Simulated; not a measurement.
# Cr4As4, PBE: a self-consistent calculation at fixed positions

Program: an electronic-structure code (development build), plane waves with its own PAW datasets. The cell is a slab in vacuum. It was generated, and needn't be a real material.

## Input

Lengths are in Å, energies in eV and positions fractional. Keys for the starting density, mixing and convergence are left out.

```yaml
crystal:
  lattice:
    - [6.40523, 0.0, 0.0]
    - [-0.200186, 9.3646, 0.0]
    - [0.0, 0.0, 18.16506428]
  atoms:
    - { symbol: Cr, position: [0.17472, 0.928308, 0.46793118] }
    - { symbol: Cr, position: [0.800604, 0.763132, 0.53206882] }
    - { symbol: Cr, position: [0.671517, 0.267501, 0.52525198] }
    - { symbol: Cr, position: [0.319617, 0.434982, 0.46855945] }
    - { symbol: As, position: [0.593775, 0.995205, 0.51183966] }
    - { symbol: As, position: [0.407568, 0.690045, 0.47718885] }
    - { symbol: As, position: [0.077492, 0.191681, 0.48190218] }
    - { symbol: As, position: [0.932812, 0.504951, 0.5146503] }
kpoints:
  mp_grid: { grid: [3, 2, 1], shift: [0.0, 0.0, 0.0] }
magnetization:
  spin_polarized: false
scf:
  occupations: { method: methfessel_paxton, width: 0.0462 }
  lower_state_search: "off"
hamiltonian:
  pseudopotentials: { kind: paw }
  xc: pbe
efield:
  axis: 3
  dipole_correction: true
  amplitude: -0.156
basis:
  ecutwfc: 420
```

## Result

- Free energy: -32918.3925 eV per cell, -4114.7991 eV per atom (its zero depends on the PAW datasets)
- Energy extrapolated to zero smearing: -32918.3912 eV per cell
- Valence electrons: 116
- k-points at the start of the run: 4
- Spin: not polarised

Electrons near each atom are the smooth valence density's integral over a sphere (radii in Å: Cr 1.40, As 1.40). The spheres may overlap, only waves up to 11 Å⁻¹ are summed, and the values aren't ionic charges.

| Atom | Electrons |
|---|---|
| Cr 1 | 12.77 |
| Cr 2 | 12.83 |
| Cr 3 | 12.77 |
| Cr 4 | 12.87 |
| As 5 | 13.80 |
| As 6 | 13.85 |
| As 7 | 13.78 |
| As 8 | 13.79 |

Long-wave Fourier components of the smooth valence density, as the integral over the cell of the density times exp(-iG·r), in electrons:

| h k l | d, Å | Re | Im |
|---|---|---|---|
| 0 0 1 | 18.165 | -113 | -1.81 |
| 0 1 0 | 9.365 | -0.74 | 1.35 |
| 0 0 2 | 9.082 | 105 | 3.41 |
| 0 1 1 | 8.324 | 0.58 | -1.26 |
| 0 1 -1 | 8.324 | 0.81 | -1.08 |
| 0 1 2 | 6.520 | -0.37 | 0.85 |
| 0 1 -2 | 6.520 | -0.78 | 0.51 |
| 1 0 0 | 6.404 | 0.14 | -0.25 |
| 0 0 3 | 6.055 | -92.7 | -4.63 |
| 1 0 1 | 6.040 | -11.2 | 0.43 |
| 1 0 -1 | 6.040 | 10.9 | -0.20 |
| 1 -1 0 | 5.340 | -4.13 | 9.60 |
| 1 1 0 | 5.234 | -4.02 | -4.57 |
| 1 0 2 | 5.234 | 21.3 | -0.31 |

This state isn't known to be the ground state. Spin polarisation was switched off, and a magnetic state may lie much lower.
